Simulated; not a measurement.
# O2Cu2Cs2, r2SCAN +U: a self-consistent calculation at fixed positions

Program: an electronic-structure code (development build), plane waves with its own PAW datasets. The cell matches entry 1536958 of the Crystallography Open Database, at 0.975 times its volume per atom.

## Input

Lengths are in Å, energies in eV and positions fractional. Keys for the starting density, mixing and convergence are left out.

```yaml
crystal:
  lattice:
    - [2.9250883, 5.07663232, 0.0]
    - [2.9250883, -5.07663232, 0.0]
    - [0.0, 0.0, -5.04390544]
  atoms:
    - { symbol: O, position: [0.8739, 0.1261, 0.75] }
    - { symbol: O, position: [0.1261, 0.8739, 0.25] }
    - { symbol: Cu, position: [0.0, 0.0, 0.0] }
    - { symbol: Cu, position: [0.0, 0.0, 0.5] }
    - { symbol: Cs, position: [0.3285, 0.6715, 0.75] }
    - { symbol: Cs, position: [0.6715, 0.3285, 0.25] }
kpoints:
  mp_grid: { grid: [4, 4, 4], shift: [0.5, 0.5, 0.0] }
magnetization:
  spin_polarized: true
scf:
  occupations: { method: fermi_dirac }
hamiltonian:
  pseudopotentials: { kind: paw }
  xc: r2scan
  hubbard: { projectors: atomic, sites: [{ species: Cu, l: d, u_eff: 4.01 }] }
basis:
  ecutwfc: 500
```

## Result

- Free energy: -25771.7601 eV per cell, -4295.2934 eV per atom (its zero depends on the PAW datasets)
- Energy extrapolated to zero smearing: -25771.7601 eV per cell
- Valence electrons: 68
- k-points at the start of the run: 18
- Spin: collinear, with every site's spin moment under 0.01 μB

Electrons near each atom are the smooth valence density's integral over a sphere (radii in Å: O 0.95, Cu 1.40, Cs 1.40). The spheres may overlap, only waves up to 11 Å⁻¹ are summed, and the values aren't ionic charges.

| Atom | Electrons |
|---|---|
| O 1 | 5.71 |
| O 2 | 5.71 |
| Cu 3 | 19.36 |
| Cu 4 | 19.36 |
| Cs 5 | 6.69 |
| Cs 6 | 6.69 |

Long-wave Fourier components of the smooth valence density, as its integral over the cell times exp(-iG·r), in electrons:

| h k l | d, Å | Re | Im |
|---|---|---|---|
| 1 -1 0 | 5.077 | 27.5 | 0.00 |
| 0 1 0 | 5.069 | 36.7 | 0.00 |
| 1 0 0 | 5.069 | 36.7 | 0.00 |
| 1 -1 1 | 3.578 | -16.9 | 0.00 |
| 1 -1 -1 | 3.578 | 16.9 | 0.00 |
| 1 -2 0 | 2.929 | 27.9 | 0.00 |
| 2 -1 0 | 2.929 | 27.9 | 0.00 |
| 1 1 0 | 2.925 | 43.2 | 0.00 |
| 2 -2 0 | 2.538 | 17.3 | 0.00 |
| 0 2 0 | 2.534 | 24.4 | 0.00 |
| 2 0 0 | 2.534 | 24.4 | 0.00 |
| 1 -2 1 | 2.533 | -5.59 | 0.00 |
| 1 -2 -1 | 2.533 | 5.59 | 0.00 |
| 2 -1 1 | 2.533 | -5.59 | 0.00 |

This state isn't known to be the ground state.
